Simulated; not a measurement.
# Nd4Bi2Zn10, a composed functional: a self-consistent calculation at fixed positions

Program: an electronic-structure code (development build), plane waves with its own PAW datasets. The cell is a known structure type with other elements put in, at an estimated volume. It was generated, and needn't be a real material.

## Input

Lengths are in Å, energies in eV and positions fractional. Keys for the starting density, mixing and convergence are left out.

```yaml
crystal:
  lattice:
    - [4.532031, 0.0, 0.0]
    - [2.266015, -8.446362, 0.0]
    - [0.0, 0.0, -9.267218]
  atoms:
    - { symbol: Nd, position: [0.79623, 0.40754, 0.75] }
    - { symbol: Nd, position: [0.20377, 0.59246, 0.25] }
    - { symbol: Nd, position: [0.0, 0.0, 0.0] }
    - { symbol: Nd, position: [0.0, 0.0, 0.5] }
    - { symbol: Bi, position: [0.44645, 0.1071, 0.75] }
    - { symbol: Bi, position: [0.55355, 0.8929, 0.25] }
    - { symbol: Zn, position: [0.18524, 0.62952, 0.89111] }
    - { symbol: Zn, position: [0.81476, 0.37048, 0.39111] }
    - { symbol: Zn, position: [0.81476, 0.37048, 0.10889] }
    - { symbol: Zn, position: [0.18524, 0.62952, 0.60889] }
    - { symbol: Zn, position: [0.34238, 0.31524, 0.98427] }
    - { symbol: Zn, position: [0.65762, 0.68476, 0.48427] }
    - { symbol: Zn, position: [0.65762, 0.68476, 0.01573] }
    - { symbol: Zn, position: [0.34238, 0.31524, 0.51573] }
    - { symbol: Zn, position: [0.60771, 0.78458, 0.75] }
    - { symbol: Zn, position: [0.39229, 0.21542, 0.25] }
kpoints:
  mp_grid: { grid: [4, 2, 2], shift: [0.5, 0.5, 0.0] }
magnetization:
  spin_polarized: false
scf:
  occupations: { method: fermi_dirac }
  lower_state_search: standard
hamiltonian:
  pseudopotentials: { kind: paw }
  xc: { exchange: r2scan, correlation: pbe }
basis:
  ecutwfc: 500
```

## Result

- Free energy: -87441.4811 eV per cell, -5465.0926 eV per atom (its zero depends on the PAW datasets)
- Energy extrapolated to zero smearing: -87440.7314 eV per cell
- Valence electrons: 206
- k-points at the start of the run: 8
- Spin: not polarised

Electrons near each atom are the smooth valence density's integral over a sphere (radii in Å: Nd 1.40, Bi 1.40, Zn 1.40). The spheres may overlap, only waves up to 11 Å⁻¹ are summed, and the values aren't ionic charges.

| Atom | Electrons |
|---|---|
| Nd 1 | 11.49 |
| Nd 2 | 11.49 |
| Nd 3 | 11.45 |
| Nd 4 | 11.45 |
| Bi 5 | 13.04 |
| Bi 6 | 13.04 |
| Zn 7 | 11.28 |
| Zn 8 | 11.28 |
| Zn 9 | 11.28 |
| Zn 10 | 11.28 |
| Zn 11 | 11.33 |
| Zn 12 | 11.33 |
| Zn 13 | 11.33 |
| Zn 14 | 11.33 |
| Zn 15 | 11.21 |
| Zn 16 | 11.21 |

Long-wave Fourier components of the smooth valence density, as its integral over the cell times exp(-iG·r), in electrons:

| h k l | d, Å | Re | Im |
|---|---|---|---|
| 0 1 0 | 8.446 | -19.2 | 0.00 |
| 0 1 1 | 6.242 | -9.09 | 0.00 |
| 0 1 -1 | 6.242 | 9.09 | 0.00 |
| 0 0 2 | 4.634 | 5.40 | 0.00 |
| 1 0 0 | 4.377 | -18.0 | 0.00 |
| 1 1 0 | 4.377 | -18.0 | 0.00 |
| 0 2 0 | 4.223 | -16.9 | 0.00 |
| 0 1 2 | 4.062 | -8.43 | 0.00 |
| 0 1 -2 | 4.062 | -8.43 | 0.00 |
| 1 0 1 | 3.958 | 3.69 | 0.00 |
| 1 0 -1 | 3.958 | -3.69 | 0.00 |
| 1 1 1 | 3.958 | -3.68 | 0.00 |
| 1 1 -1 | 3.958 | 3.68 | 0.00 |
| 0 2 1 | 3.843 | 17.2 | 0.00 |

This state isn't known to be the ground state.
